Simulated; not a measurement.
# Ag2Al2S4, r2SCAN: a self-consistent calculation at fixed positions

Program: an electronic-structure code (development build), plane waves with its own PAW datasets. The cell matches entry 1509153 of the Crystallography Open Database, at 0.975 times its volume per atom.

## Input

Lengths are in Å, energies in eV and positions fractional. Keys for the starting density, mixing and convergence are left out.

```yaml
crystal:
  lattice:
    - [0.0, 5.647852, 0.0]
    - [5.647852, 0.0, 0.0]
    - [2.823926, 2.823926, -5.087529]
  atoms:
    - { symbol: Ag, position: [0.0, 0.0, 0.0] }
    - { symbol: Ag, position: [0.75, 0.25, 0.5] }
    - { symbol: Al, position: [0.5, 0.5, 0.0] }
    - { symbol: Al, position: [0.25, 0.75, 0.5] }
    - { symbol: S, position: [0.375, 0.425, 0.75] }
    - { symbol: S, position: [0.575, 0.125, 0.25] }
    - { symbol: S, position: [0.875, 0.825, 0.75] }
    - { symbol: S, position: [0.175, 0.625, 0.25] }
kpoints:
  mp_grid: { grid: [4, 4, 4], shift: [0.0, 0.0, 0.5] }
magnetization:
  spin_polarized: false
scf:
  occupations: { method: fermi_dirac, width: 0.0915 }
  lower_state_search: "off"
hamiltonian:
  pseudopotentials: { kind: paw }
  xc: r2scan
basis:
  ecutwfc: 500
```

## Result

- Free energy: -19919.1565 eV per cell, -2489.8946 eV per atom (its zero depends on the PAW datasets)
- Energy extrapolated to zero smearing: -19919.1565 eV per cell
- Valence electrons: 68
- k-points at the start of the run: 11
- Spin: not polarised

Electrons near each atom are the smooth valence density's integral over a sphere (radii in Å: Ag 1.40, Al 1.40, S 1.32). The spheres may overlap, only waves up to 11 Å⁻¹ are summed, and the values aren't ionic charges.

| Atom | Electrons |
|---|---|
| Ag 1 | 18.07 |
| Ag 2 | 18.07 |
| Al 3 | 2.67 |
| Al 4 | 2.67 |
| S 5 | 5.58 |
| S 6 | 5.58 |
| S 7 | 5.58 |
| S 8 | 5.58 |

Long-wave Fourier components of the smooth valence density, as its integral over the cell times exp(-iG·r), in electrons:

| h k l | d, Å | Re | Im |
|---|---|---|---|
| 0 1 0 | 4.938 | 12.6 | -12.6 |
| 0 1 1 | 4.938 | 12.6 | 12.6 |
| 1 0 0 | 4.938 | 12.6 | 12.6 |
| 1 0 1 | 4.938 | 12.6 | -12.6 |
| 1 1 0 | 3.141 | 27.2 | 11.0 |
| 1 1 2 | 3.141 | 27.2 | -11.0 |
| 1 -1 1 | 3.141 | 27.2 | 11.0 |
| 1 -1 -1 | 3.141 | 27.2 | -11.0 |
| 0 1 2 | 2.908 | 13.2 | -13.2 |
| 0 1 -1 | 2.908 | 13.2 | 13.2 |
| 1 0 2 | 2.908 | 13.2 | 13.2 |
| 1 0 -1 | 2.908 | 13.2 | -13.2 |
| 0 2 1 | 2.824 | 16.4 | 0.00 |
| 2 0 1 | 2.824 | 16.4 | 0.00 |

This state isn't known to be the ground state.
